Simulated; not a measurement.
# Pd4Cl8Br, r2SCAN: a self-consistent calculation at fixed positions

Program: an electronic-structure code (development build), plane waves with its own PAW datasets. The cell is a crystal's, with a point defect. It was generated, and needn't be a real material.

## Input

Lengths are in Å, energies in eV and positions fractional. Keys for the starting density, mixing and convergence are left out.

```yaml
crystal:
  lattice:
    - [3.933091, -0.022169, -1.1e-05]
    - [-0.038869, 6.906815, 0.000248]
    - [-3.3e-05, 0.000409, 11.424985]
  atoms:
    - { symbol: Pd, position: [0.002615, 0.248682, 0.00364] }
    - { symbol: Pd, position: [0.004917, 0.746848, 0.00293] }
    - { symbol: Pd, position: [0.483998, 0.991536, 0.500661] }
    - { symbol: Pd, position: [0.515658, 0.503304, 0.499591] }
    - { symbol: Cl, position: [0.175476, 0.995814, 0.134769] }
    - { symbol: Cl, position: [0.171532, 0.492701, 0.132007] }
    - { symbol: Cl, position: [0.323078, 0.251704, 0.630242] }
    - { symbol: Cl, position: [0.323187, 0.746907, 0.636372] }
    - { symbol: Cl, position: [0.679761, 0.257852, 0.369881] }
    - { symbol: Cl, position: [0.679637, 0.749722, 0.367296] }
    - { symbol: Cl, position: [0.829955, 0.012688, 0.869321] }
    - { symbol: Cl, position: [0.816658, 0.497037, 0.872156] }
    - { symbol: Br, position: [0.988732, 0.976861, 0.306143] }
kpoints:
  mp_grid: { grid: [5, 3, 2], shift: [0.0, 0.0, 0.5] }
magnetization:
  spin_polarized: false
scf:
  occupations: { method: gaussian, width: 0.0288 }
  lower_state_search: "off"
hamiltonian:
  pseudopotentials: { kind: paw }
  xc: r2scan
basis:
  ecutwfc: 500
```

## Result

- Free energy: -39405.1176 eV per cell, -3031.1629 eV per atom (its zero depends on the PAW datasets)
- Energy extrapolated to zero smearing: -39405.1147 eV per cell
- Valence electrons: 135
- k-points at the start of the run: 15
- Spin: not polarised

Electrons near each atom are the smooth valence density's integral over a sphere (radii in Å: Pd 1.40, Cl 1.28, Br 1.40). The spheres may overlap, only waves up to 11 Å⁻¹ are summed, and the values aren't ionic charges.

| Atom | Electrons |
|---|---|
| Pd 1 | 17.27 |
| Pd 2 | 17.18 |
| Pd 3 | 17.22 |
| Pd 4 | 17.25 |
| Cl 5 | 6.43 |
| Cl 6 | 6.25 |
| Cl 7 | 6.18 |
| Cl 8 | 6.19 |
| Cl 9 | 6.31 |
| Cl 10 | 6.48 |
| Cl 11 | 6.19 |
| Cl 12 | 6.18 |
| Br 13 | 6.62 |

Long-wave Fourier components of the smooth valence density, as its integral over the cell times exp(-iG·r), in electrons:

| h k l | d, Å | Re | Im |
|---|---|---|---|
| 0 0 1 | 11.425 | -2.14 | -6.78 |
| 0 1 0 | 6.907 | 4.83 | 1.25 |
| 0 1 1 | 5.911 | -1.02 | -6.32 |
| 0 1 -1 | 5.910 | -2.77 | 3.07 |
| 0 0 2 | 5.713 | 54.8 | 2.17 |
| 0 1 2 | 4.402 | -3.99 | 2.76 |
| 0 1 -2 | 4.402 | -3.77 | -2.60 |
| 1 0 0 | 3.933 | 4.37 | -0.23 |
| 0 0 3 | 3.808 | 3.57 | 0.65 |
| 1 0 -1 | 3.719 | 61.8 | 3.89 |
| 1 0 1 | 3.719 | 62.7 | -4.87 |
| 0 2 0 | 3.453 | 3.13 | 1.53 |
| 1 -1 0 | 3.434 | 2.99 | -1.87 |
| 1 1 0 | 3.401 | 3.99 | -3.16 |

This state isn't known to be the ground state.
